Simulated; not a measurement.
# YBi2SiB, a composed functional: a self-consistent calculation at fixed positions

Program: an electronic-structure code (development build), plane waves with its own PAW datasets. The cell is a crystal's, with a point defect. It was generated, and needn't be a real material.

## Input

Lengths are in Å, energies in eV and positions fractional. Keys for the starting density, mixing and convergence are left out.

```yaml
crystal:
  lattice:
    - [-0.005423, 4.547446, 0.001851]
    - [4.464181, -0.005423, -0.001097]
    - [2.230665, 2.268843, -5.349288]
  atoms:
    - { symbol: "Y", position: [0.007564, 0.995692, 0.012111] }
    - { symbol: Bi, position: [0.753673, 0.244013, 0.484679] }
    - { symbol: Bi, position: [0.250054, 0.741738, 0.508225] }
    - { symbol: Si, position: [0.392351, 0.417239, 0.223857] }
    - { symbol: B, position: [0.657047, 0.648437, 0.743955] }
kpoints:
  mp_grid: { grid: [4, 5, 4], shift: [0.0, 0.5, 0.0] }
magnetization:
  spin_polarized: false
scf:
  occupations: { method: fermi_dirac }
  lower_state_search: "off"
hamiltonian:
  pseudopotentials: { kind: paw }
  xc: { exchange: rpw86, correlation: none }
basis:
  ecutwfc: 420
```

## Result

- Free energy: -29299.0829 eV per cell, -5859.8166 eV per atom (its zero depends on the PAW datasets)
- Energy extrapolated to zero smearing: -29299.0188 eV per cell
- Valence electrons: 48
- k-points at the start of the run: 42
- Spin: not polarised

Electrons near each atom are the smooth valence density's integral over a sphere (radii in Å: Y 1.40, Bi 1.40, Si 1.40, B 1.15). The spheres may overlap, only waves up to 11 Å⁻¹ are summed, and the values aren't ionic charges.

| Atom | Electrons |
|---|---|
| Y 1 | 8.83 |
| Bi 2 | 13.06 |
| Bi 3 | 13.06 |
| Si 4 | 3.47 |
| B 5 | 2.48 |

Long-wave Fourier components of the smooth valence density, as its integral over the cell times exp(-iG·r), in electrons:

| h k l | d, Å | Re | Im |
|---|---|---|---|
| 0 0 1 | 5.350 | -15.1 | -1.48 |
| 1 0 0 | 4.186 | 4.49 | 0.04 |
| 1 0 1 | 4.184 | 5.06 | -0.65 |
| 0 1 1 | 4.121 | 2.68 | -0.08 |
| 0 1 0 | 4.119 | 3.79 | 0.79 |
| 1 -1 0 | 3.189 | -8.38 | 0.66 |
| 1 1 1 | 3.182 | -8.45 | -2.21 |
| 1 0 -1 | 2.807 | 5.07 | 0.07 |
| 1 0 2 | 2.805 | 3.93 | -1.24 |
| 0 1 2 | 2.787 | 8.14 | -0.66 |
| 0 1 -1 | 2.786 | 7.21 | 0.42 |
| 1 -1 -1 | 2.741 | 18.7 | -1.45 |
| 1 -1 1 | 2.739 | 19.1 | -0.79 |
| 1 1 0 | 2.735 | 18.8 | 0.03 |

This state isn't known to be the ground state.
